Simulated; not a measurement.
# Sc10Sn6, a composed functional: a self-consistent calculation at fixed positions

Program: an electronic-structure code (development build), plane waves with its own PAW datasets. The cell is a known structure type with other elements put in, at an estimated volume, with no exact symmetry. It was generated, and needn't be a real material.

## Input

Lengths are in Å, energies in eV and positions fractional. Keys for the starting density, mixing and convergence are left out.

```yaml
crystal:
  lattice:
    - [8.34786304, 0.10826392, 0.02197072]
    - [-4.08017219, 6.9756768, 0.0420986]
    - [0.01593285, 0.04445081, 6.05760311]
  atoms:
    - { symbol: Sc, position: [0.20277, 0.981009, 0.2593] }
    - { symbol: Sc, position: [0.212099, 0.239776, 0.768416] }
    - { symbol: Sc, position: [0.971034, 0.24031, 0.253549] }
    - { symbol: Sc, position: [0.815453, 0.039925, 0.787418] }
    - { symbol: Sc, position: [0.775771, 0.741624, 0.285462] }
    - { symbol: Sc, position: [0.044182, 0.797039, 0.766877] }
    - { symbol: Sc, position: [0.324485, 0.675692, 0.974118] }
    - { symbol: Sc, position: [0.636947, 0.348743, 0.522934] }
    - { symbol: Sc, position: [0.655096, 0.318546, 0.944128] }
    - { symbol: Sc, position: [0.305152, 0.661338, 0.521592] }
    - { symbol: Sn, position: [0.632532, 0.018689, 0.243298] }
    - { symbol: Sn, position: [0.554091, 0.567327, 0.699499] }
    - { symbol: Sn, position: [0.00709, 0.596756, 0.254361] }
    - { symbol: Sn, position: [0.444104, 0.040451, 0.723283] }
    - { symbol: Sn, position: [0.341025, 0.372082, 0.26834] }
    - { symbol: Sn, position: [0.015954, 0.399276, 0.658493] }
kpoints:
  mp_grid: { grid: [3, 3, 3], shift: [0.5, 0.5, 0.5] }
magnetization:
  spin_polarized: false
scf:
  occupations: { method: gaussian, width: 0.1001 }
  lower_state_search: "off"
hamiltonian:
  pseudopotentials: { kind: paw }
  xc: { exchange: { rpw86: 0.56, rpbe: 0.44 }, correlation: pbe }
basis:
  ecutwfc: 420
```

## Result

- Free energy: -57823.5077 eV per cell, -3613.9692 eV per atom (its zero depends on the PAW datasets)
- Energy extrapolated to zero smearing: -57823.4823 eV per cell
- Valence electrons: 194
- k-points at the start of the run: 14
- Spin: not polarised

Electrons near each atom are the smooth valence density's integral over a sphere (radii in Å: Sc 1.40, Sn 1.40). The spheres may overlap, only waves up to 11 Å⁻¹ are summed, and the values aren't ionic charges.

| Atom | Electrons |
|---|---|
| Sc 1 | 9.53 |
| Sc 2 | 9.67 |
| Sc 3 | 9.81 |
| Sc 4 | 9.54 |
| Sc 5 | 9.48 |
| Sc 6 | 9.44 |
| Sc 7 | 9.59 |
| Sc 8 | 10.00 |
| Sc 9 | 9.76 |
| Sc 10 | 9.93 |
| Sn 11 | 12.49 |
| Sn 12 | 12.63 |
| Sn 13 | 12.64 |
| Sn 14 | 12.67 |
| Sn 15 | 12.49 |
| Sn 16 | 12.77 |

Long-wave Fourier components of the smooth valence density, as the integral over the cell of the density times exp(-iG·r), in electrons:

| h k l | d, Å | Re | Im |
|---|---|---|---|
| 1 0 0 | 7.260 | -3.75 | -6.85 |
| 1 -1 0 | 7.095 | -12.7 | 3.55 |
| 0 1 0 | 7.027 | -12.5 | -10.3 |
| 0 0 1 | 6.057 | -12.7 | 4.61 |
| 1 0 1 | 4.678 | 3.61 | -9.41 |
| 1 0 -1 | 4.624 | -2.69 | 12.1 |
| 0 1 1 | 4.622 | 17.4 | -0.67 |
| 1 -1 -1 | 4.614 | -2.71 | 0.99 |
| 1 -1 1 | 4.599 | 0.16 | -0.20 |
| 0 1 -1 | 4.555 | 6.11 | 2.31 |
| 2 -1 0 | 4.173 | -4.94 | 2.33 |
| 1 1 0 | 4.132 | 2.41 | 11.5 |
| 1 -2 0 | 4.040 | -14.0 | -0.09 |
| 2 0 0 | 3.630 | 3.41 | -8.02 |

This state isn't known to be the ground state.
